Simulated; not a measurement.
# Sb2Mn2Se2, PBE with spin-orbit coupling: a self-consistent calculation at fixed positions

Program: an electronic-structure code (development build), plane waves with its own PAW datasets. The cell is a known structure type with other elements put in, at an estimated volume. It was generated, and needn't be a real material.

## Input

Lengths are in Å, energies in eV and positions fractional. Keys for the starting density, mixing and convergence are left out.

```yaml
crystal:
  lattice:
    - [4.37990628, 0.0, 0.0]
    - [-2.18995314, 3.79311029, 0.0]
    - [0.0, 0.0, 9.85056083]
  atoms:
    - { symbol: Sb, position: [0.3333, 0.6667, 0.25] }
    - { symbol: Sb, position: [0.6666, 0.3333, 0.75] }
    - { symbol: Mn, position: [0.3333, 0.6667, 0.75], spin: 4.5, spin_axis: [1.0, 0.0, 0.0] }
    - { symbol: Mn, position: [0.6666, 0.3333, 0.25], spin: 4.5, spin_axis: [1.0, 0.0, 0.0] }
    - { symbol: Se, position: [0.0, 0.0, 0.0] }
    - { symbol: Se, position: [0.0, 0.0, 0.5] }
kpoints:
  mp_grid: { grid: [5, 5, 2], shift: [0.0, 0.0, 0.0] }
magnetization:
  noncollinear: true
  spin_orbit: true
scf:
  occupations: { method: fermi_dirac, width: 0.0506 }
hamiltonian:
  pseudopotentials: { kind: paw_fr }
  xc: pbe
basis:
  ecutwfc: 420
```

## Result

- Free energy: -31706.8920 eV per cell, -5284.4820 eV per atom (its zero depends on the PAW datasets)
- Energy extrapolated to zero smearing: -31706.8766 eV per cell
- Valence electrons: 92
- k-points at the start of the run: 18
- Spin: spinor wavefunctions
- Total spin moment of the cell: about (7.2, 0.0, 0.0) μB

Electrons near each atom are the smooth valence density's integral over a sphere (radii in Å: Sb 1.40, Mn 1.40, Se 1.40). The spheres may overlap, only waves up to 11 Å⁻¹ are summed, and the values aren't ionic charges. The spin moments are the program's own, under a smooth weight round each atom that overlaps its neighbours', so an atom can show some of a neighbour's spin and they needn't add up to the total.

| Atom | Electrons | Spin moment (x, y, z), μB |
|---|---|---|
| Sb 1 | 13.18 | -0.10, 0.00, 0.00 |
| Sb 2 | 13.18 | -0.10, 0.00, 0.00 |
| Mn 3 | 14.20 | 3.44, 0.00, 0.00 |
| Mn 4 | 14.20 | 3.44, 0.00, 0.00 |
| Se 5 | 14.66 | -0.08, 0.00, 0.00 |
| Se 6 | 14.66 | -0.08, 0.00, 0.00 |

Long-wave Fourier components of the smooth valence density, as its integral over the cell times exp(-iG·r), in electrons:

| h k l | d, Å | Re | Im |
|---|---|---|---|
| 0 0 2 | 4.925 | -22.1 | 0.00 |
| 0 1 0 | 3.793 | 2.66 | 0.00 |
| 1 0 0 | 3.793 | 2.65 | -0.01 |
| 1 -1 0 | 3.793 | 2.65 | -0.01 |
| 0 1 1 | 3.540 | -2.21 | 0.00 |
| 0 1 -1 | 3.540 | 2.21 | 0.00 |
| 1 0 1 | 3.540 | 2.21 | 0.00 |
| 1 0 -1 | 3.540 | -2.21 | 0.00 |
| 1 -1 1 | 3.540 | -2.21 | 0.00 |
| 1 -1 -1 | 3.540 | 2.21 | 0.00 |
| 0 1 2 | 3.005 | 40.9 | 0.00 |
| 0 1 -2 | 3.005 | 40.9 | 0.00 |
| 1 0 2 | 3.005 | 40.9 | 0.01 |
| 1 0 -2 | 3.005 | 40.9 | 0.01 |

This state isn't known to be the ground state.
